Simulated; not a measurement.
# Mg4Cd8, r2SCAN: a self-consistent calculation at fixed positions

Program: an electronic-structure code (development build), plane waves with its own PAW datasets. The cell is a known structure type with other elements put in, at an estimated volume. It was generated, and needn't be a real material.

## Input

Lengths are in Å, energies in eV and positions fractional. Keys for the starting density, mixing and convergence are left out.

```yaml
crystal:
  lattice:
    - [2.915402, 5.049624, 0.0]
    - [-2.915402, 5.049624, 0.0]
    - [0.0, 0.0, 9.601013]
  atoms:
    - { symbol: Mg, position: [0.33333, 0.33334, 0.06681] }
    - { symbol: Mg, position: [0.66667, 0.66666, 0.56681] }
    - { symbol: Mg, position: [0.33333, 0.33334, 0.43319] }
    - { symbol: Mg, position: [0.66667, 0.66666, 0.93319] }
    - { symbol: Cd, position: [0.0, 0.0, 0.0] }
    - { symbol: Cd, position: [0.0, 0.0, 0.5] }
    - { symbol: Cd, position: [0.33977, 0.83011, 0.25] }
    - { symbol: Cd, position: [0.16988, 0.16989, 0.75] }
    - { symbol: Cd, position: [0.83012, 0.33976, 0.25] }
    - { symbol: Cd, position: [0.66023, 0.16989, 0.75] }
    - { symbol: Cd, position: [0.83012, 0.83011, 0.25] }
    - { symbol: Cd, position: [0.16988, 0.66024, 0.75] }
kpoints:
  mp_grid: { grid: [4, 4, 2], shift: [0.0, 0.0, 0.5] }
magnetization:
  spin_polarized: false
scf:
  occupations: { method: fermi_dirac }
  lower_state_search: "off"
hamiltonian:
  pseudopotentials: { kind: paw }
  xc: r2scan
basis:
  ecutwfc: 500
```

## Result

- Free energy: -73851.1162 eV per cell, -6154.2597 eV per atom (its zero depends on the PAW datasets)
- Energy extrapolated to zero smearing: -73851.0416 eV per cell
- Valence electrons: 200
- k-points at the start of the run: 4
- Spin: not polarised

Electrons near each atom are the smooth valence density's integral over a sphere (radii in Å: Mg 1.40, Cd 1.40). The spheres may overlap, only waves up to 11 Å⁻¹ are summed, and the values aren't ionic charges.

| Atom | Electrons |
|---|---|
| Mg 1 | 8.63 |
| Mg 2 | 8.63 |
| Mg 3 | 8.63 |
| Mg 4 | 8.63 |
| Cd 5 | 18.75 |
| Cd 6 | 18.75 |
| Cd 7 | 18.78 |
| Cd 8 | 18.78 |
| Cd 9 | 18.78 |
| Cd 10 | 18.78 |
| Cd 11 | 18.78 |
| Cd 12 | 18.78 |

Long-wave Fourier components of the smooth valence density, as its integral over the cell times exp(-iG·r), in electrons:

| h k l | d, Å | Re | Im |
|---|---|---|---|
| 1 1 0 | 5.050 | 32.0 | 0.00 |
| 0 1 0 | 5.050 | 32.0 | 0.00 |
| 1 0 0 | 5.050 | 32.0 | 0.00 |
| 0 0 2 | 4.801 | -45.1 | 0.00 |
| 1 1 1 | 4.469 | -18.3 | 0.00 |
| 1 1 -1 | 4.469 | 18.3 | 0.00 |
| 0 1 1 | 4.469 | 18.3 | 0.00 |
| 0 1 -1 | 4.469 | -18.3 | 0.00 |
| 1 0 1 | 4.469 | 18.3 | 0.00 |
| 1 0 -1 | 4.469 | -18.3 | 0.00 |
| 1 1 2 | 3.479 | 6.88 | 0.00 |
| 1 1 -2 | 3.479 | 6.88 | 0.00 |
| 0 1 2 | 3.479 | 6.88 | 0.00 |
| 0 1 -2 | 3.479 | 6.88 | 0.00 |

This state isn't known to be the ground state.
